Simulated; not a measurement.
# CuSe, r2SCAN: a self-consistent calculation at fixed positions

Program: an electronic-structure code (development build), plane waves with its own PAW datasets. The cell is a known structure type with other elements put in, at an estimated volume. It was generated, and needn't be a real material.

## Input

Lengths are in Å, energies in eV and positions fractional. Keys for the starting density, mixing and convergence are left out.

```yaml
crystal:
  lattice:
    - [0.0, 2.718725, 2.718725]
    - [2.718725, 0.0, 2.718725]
    - [2.718725, 2.718725, 0.0]
  atoms:
    - { symbol: Cu, position: [0.0, 0.0, 0.0] }
    - { symbol: Se, position: [0.25, 0.25, 0.25] }
kpoints:
  mp_grid: { grid: [6, 6, 6], shift: [0.0, 0.0, 0.0] }
magnetization:
  spin_polarized: false
scf:
  occupations: { method: fermi_dirac }
  lower_state_search: "off"
hamiltonian:
  pseudopotentials: { kind: paw }
  xc: r2scan
basis:
  ecutwfc: 500
```

## Result

- Free energy: -12109.7619 eV per cell, -6054.8809 eV per atom (its zero depends on the PAW datasets)
- Energy extrapolated to zero smearing: -12109.7341 eV per cell
- Valence electrons: 35
- k-points at the start of the run: 16
- Spin: not polarised

Electrons near each atom are the smooth valence density's integral over a sphere (radii in Å: Cu 1.40, Se 1.40). The spheres may overlap, only waves up to 11 Å⁻¹ are summed, and the values aren't ionic charges.

| Atom | Electrons |
|---|---|
| Cu 1 | 18.69 |
| Se 2 | 15.15 |

Long-wave Fourier components of the smooth valence density, as the integral over the cell of the density times exp(-iG·r), in electrons:

| h k l | d, Å | Re | Im |
|---|---|---|---|
| 0 0 1 | 3.139 | 14.8 | -11.2 |
| 0 1 0 | 3.139 | 14.8 | -11.2 |
| 1 0 0 | 3.139 | 14.8 | -11.2 |
| 1 1 1 | 3.139 | 14.8 | 11.2 |
| 0 1 1 | 2.719 | 3.71 | 0.00 |
| 1 0 1 | 2.719 | 3.71 | 0.00 |
| 1 1 0 | 2.719 | 3.71 | 0.00 |
| 0 1 -1 | 1.922 | 18.5 | 0.00 |
| 1 0 -1 | 1.922 | 18.5 | 0.00 |
| 1 1 2 | 1.922 | 18.5 | 0.00 |
| 1 2 1 | 1.922 | 18.5 | 0.00 |
| 1 -1 0 | 1.922 | 18.5 | 0.00 |
| 2 1 1 | 1.922 | 18.5 | 0.00 |
| 0 1 2 | 1.639 | 9.49 | 6.23 |

This state isn't known to be the ground state.
